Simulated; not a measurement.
# P2K4Be, PBEsol: a self-consistent calculation at fixed positions

Program: an electronic-structure code (development build), plane waves with its own PAW datasets. The cell matches entry 8104383 of the Crystallography Open Database, at 1.037 times its volume per atom.

## Input

Lengths are in Å, energies in eV and positions fractional. Keys for the starting density, mixing and convergence are left out.

```yaml
crystal:
  lattice:
    - [5.656846, 0.0, 0.0]
    - [-2.828423, 4.898972, 0.0]
    - [0.0, -3.265978, 8.480541]
  atoms:
    - { symbol: P, position: [0.07885, 0.1577, 0.23655] }
    - { symbol: P, position: [0.92115, 0.8423, 0.76345] }
    - { symbol: K, position: [0.37662, 0.75324, 0.12986] }
    - { symbol: K, position: [0.62338, 0.24676, 0.87014] }
    - { symbol: K, position: [0.20862, 0.41724, 0.62586] }
    - { symbol: K, position: [0.79138, 0.58276, 0.37414] }
    - { symbol: Be, position: [0.0, 0.0, 0.0] }
kpoints:
  mp_grid: { grid: [4, 4, 2], shift: [0.0, 0.5, 0.5] }
magnetization:
  spin_polarized: false
scf:
  occupations: { method: methfessel_paxton, width: 0.0746 }
  lower_state_search: "off"
hamiltonian:
  pseudopotentials: { kind: paw }
  xc: pbesol
basis:
  ecutwfc: 420
```

## Result

- Free energy: -7637.0375 eV per cell, -1091.0054 eV per atom (its zero depends on the PAW datasets)
- Energy extrapolated to zero smearing: -7637.0375 eV per cell
- Valence electrons: 48
- k-points at the start of the run: 10
- Spin: not polarised

Electrons near each atom are the smooth valence density's integral over a sphere (radii in Å: P 1.39, K 1.40, Be 1.31). The spheres may overlap, only waves up to 11 Å⁻¹ are summed, and the values aren't ionic charges.

| Atom | Electrons |
|---|---|
| P 1 | 4.40 |
| P 2 | 4.40 |
| K 3 | 7.83 |
| K 4 | 7.83 |
| K 5 | 7.83 |
| K 6 | 7.83 |
| Be 7 | 2.11 |

Long-wave Fourier components of the smooth valence density, as its integral over the cell times exp(-iG·r), in electrons:

| h k l | d, Å | Re | Im |
|---|---|---|---|
| 0 0 1 | 8.480 | 2.23 | 0.00 |
| 1 0 0 | 4.811 | 1.47 | 0.00 |
| 1 -1 0 | 4.811 | 1.47 | 0.00 |
| 0 1 -1 | 4.811 | 1.47 | 0.00 |
| 1 0 -1 | 4.572 | -6.34 | 0.00 |
| 1 -1 1 | 4.572 | -6.34 | 0.00 |
| 0 1 0 | 4.572 | -6.34 | 0.00 |
| 0 0 2 | 4.240 | -6.48 | 0.00 |
| 0 1 -2 | 3.881 | -7.45 | 0.00 |
| 1 0 1 | 3.881 | -7.45 | 0.00 |
| 1 -1 -1 | 3.881 | -7.45 | 0.00 |
| 1 0 -2 | 3.529 | 16.5 | 0.00 |
| 1 -1 2 | 3.529 | 16.5 | 0.00 |
| 0 1 1 | 3.529 | 16.5 | 0.00 |

This state isn't known to be the ground state.
